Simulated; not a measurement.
# B18Si3, r2SCAN: a self-consistent calculation at fixed positions

Program: an electronic-structure code (development build), plane waves with its own PAW datasets. The cell is a slab in vacuum. It was generated, and needn't be a real material.

## Input

Lengths are in Å, energies in eV and positions fractional. Keys for the starting density, mixing and convergence are left out.

```yaml
crystal:
  lattice:
    - [4.076912, 0.0, 0.0]
    - [-0.191569, 4.168552, 0.0]
    - [0.0, 0.0, 28.3687346]
  atoms:
    - { symbol: B, position: [0.500073, 0.194111, 0.40503333] }
    - { symbol: B, position: [0.506855, 0.156086, 0.55204567] }
    - { symbol: B, position: [0.503579, 0.131942, 0.69921895] }
    - { symbol: B, position: [0.500536, 0.485356, 0.3622675] }
    - { symbol: B, position: [0.506979, 0.452065, 0.5112551] }
    - { symbol: B, position: [0.514439, 0.413256, 0.6584558] }
    - { symbol: B, position: [0.493426, 0.752459, 0.40431958] }
    - { symbol: B, position: [0.497086, 0.722688, 0.55157369] }
    - { symbol: B, position: [0.519255, 0.697126, 0.70037437] }
    - { symbol: B, position: [0.490753, 0.490262, 0.29962563] }
    - { symbol: B, position: [0.49733, 0.464374, 0.44831229] }
    - { symbol: B, position: [0.515228, 0.437855, 0.59574754] }
    - { symbol: B, position: [0.215495, 0.475904, 0.4071919] }
    - { symbol: B, position: [0.222847, 0.445455, 0.55277674] }
    - { symbol: B, position: [0.224607, 0.416985, 0.69773515] }
    - { symbol: B, position: [0.802367, 0.474098, 0.40573914] }
    - { symbol: B, position: [0.803765, 0.442493, 0.55276231] }
    - { symbol: B, position: [0.79848, 0.408008, 0.69957979] }
    - { symbol: Si, position: [0.004415, 0.992667, 0.33111797] }
    - { symbol: Si, position: [0.019087, 0.961477, 0.47862827] }
    - { symbol: Si, position: [0.008886, 0.931907, 0.62603032] }
kpoints:
  mp_grid: { grid: [5, 4, 1], shift: [0.0, 0.5, 0.0] }
magnetization:
  spin_polarized: false
scf:
  occupations: { method: fermi_dirac }
  lower_state_search: "off"
hamiltonian:
  pseudopotentials: { kind: paw }
  xc: r2scan
efield:
  axis: 3
  dipole_correction: true
basis:
  ecutwfc: 500
```

## Result

- Free energy: -4714.5807 eV per cell, -224.5038 eV per atom (its zero depends on the PAW datasets)
- Energy extrapolated to zero smearing: -4714.4587 eV per cell
- Valence electrons: 66
- k-points at the start of the run: 10
- Spin: not polarised

Electrons near each atom are the smooth valence density's integral over a sphere (radii in Å: B 1.15, Si 1.40). The spheres may overlap, only waves up to 11 Å⁻¹ are summed, and the values aren't ionic charges.

| Atom | Electrons |
|---|---|
| B 1 | 3.62 |
| B 2 | 3.61 |
| B 3 | 3.36 |
| B 4 | 3.59 |
| B 5 | 3.74 |
| B 6 | 3.76 |
| B 7 | 3.67 |
| B 8 | 3.74 |
| B 9 | 3.30 |
| B 10 | 2.21 |
| B 11 | 3.62 |
| B 12 | 3.57 |
| B 13 | 3.87 |
| B 14 | 3.84 |
| B 15 | 3.45 |
| B 16 | 3.61 |
| B 17 | 3.68 |
| B 18 | 3.43 |
| Si 19 | 2.45 |
| Si 20 | 2.43 |
| Si 21 | 2.44 |

Long-wave Fourier components of the smooth valence density, as its integral over the cell times exp(-iG·r), in electrons:

| h k l | d, Å | Re | Im |
|---|---|---|---|
| 0 0 1 | 28.369 | -46.1 | 5.67 |
| 0 0 2 | 14.184 | 8.02 | -2.27 |
| 0 0 3 | 9.456 | 11.5 | -5.20 |
| 0 0 4 | 7.092 | -5.70 | 4.80 |
| 0 0 5 | 5.674 | -2.75 | 5.06 |
| 0 0 6 | 4.728 | -2.06 | -13.5 |
| 0 1 0 | 4.169 | -15.4 | -5.21 |
| 0 1 1 | 4.124 | 13.2 | 2.38 |
| 0 1 -1 | 4.124 | 8.71 | 4.43 |
| 1 0 0 | 4.073 | -15.6 | -0.02 |
| 0 0 7 | 4.053 | 11.2 | 11.9 |
| 1 0 1 | 4.031 | 10.2 | -1.46 |
| 1 0 -1 | 4.031 | 11.5 | 1.75 |
| 0 1 2 | 3.999 | -4.32 | 0.07 |

This state isn't known to be the ground state.
